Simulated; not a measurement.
# P2Ni2Ba, r2SCAN: a self-consistent calculation at fixed positions

Program: an electronic-structure code (development build), plane waves with its own PAW datasets. The cell is a crystal's, with a point defect. It was generated, and needn't be a real material.

## Input

Lengths are in Å, energies in eV and positions fractional. Keys for the starting density, mixing and convergence are left out.

```yaml
crystal:
  lattice:
    - [0.063826, 3.971446, -0.034454]
    - [3.880766, 0.063826, 0.015211]
    - [1.954009, 2.059058, -4.751708]
  atoms:
    - { symbol: P, position: [0.375355, 0.365824, 0.251884] }
    - { symbol: P, position: [0.648142, 0.64028, 0.736244] }
    - { symbol: Ni, position: [0.776264, 0.222833, 0.507141] }
    - { symbol: Ni, position: [0.251897, 0.744183, 0.498457] }
    - { symbol: Ba, position: [0.01098, 0.017087, 0.976297] }
kpoints:
  mp_grid: { grid: [5, 5, 4], shift: [0.0, 0.0, 0.0] }
magnetization:
  spin_polarized: false
scf:
  occupations: { method: methfessel_paxton, width: 0.2507 }
  lower_state_search: "off"
hamiltonian:
  pseudopotentials: { kind: paw }
  xc: r2scan
basis:
  ecutwfc: 500
```

## Result

- Free energy: -19175.8536 eV per cell, -3835.1707 eV per atom (its zero depends on the PAW datasets)
- Energy extrapolated to zero smearing: -19175.8545 eV per cell
- Valence electrons: 56
- k-points at the start of the run: 51
- Spin: not polarised

Electrons near each atom are the smooth valence density's integral over a sphere (radii in Å: P 1.39, Ni 1.38, Ba 1.40). The spheres may overlap, only waves up to 11 Å⁻¹ are summed, and the values aren't ionic charges.

| Atom | Electrons |
|---|---|
| P 1 | 4.97 |
| P 2 | 5.14 |
| Ni 3 | 18.23 |
| Ni 4 | 18.19 |
| Ba 5 | 7.68 |

Long-wave Fourier components of the smooth valence density, as its integral over the cell times exp(-iG·r), in electrons:

| h k l | d, Å | Re | Im |
|---|---|---|---|
| 0 0 1 | 4.741 | -26.0 | 1.49 |
| 1 0 1 | 3.685 | -1.98 | 0.85 |
| 1 0 0 | 3.639 | 3.71 | -0.28 |
| 0 1 0 | 3.601 | 3.41 | -0.23 |
| 0 1 1 | 3.580 | -0.11 | 0.02 |
| 1 1 1 | 2.821 | -20.4 | -0.21 |
| 1 -1 0 | 2.730 | -19.7 | 4.89 |
| 1 0 2 | 2.494 | 7.01 | 0.09 |
| 0 1 -1 | 2.460 | 1.43 | -0.92 |
| 1 0 -1 | 2.452 | 2.49 | -0.54 |
| 0 1 2 | 2.441 | 3.84 | 0.48 |
| 1 1 2 | 2.431 | 26.4 | -0.23 |
| 1 1 0 | 2.417 | 25.9 | 0.06 |
| 1 -1 1 | 2.385 | 24.9 | -4.59 |

This state isn't known to be the ground state.
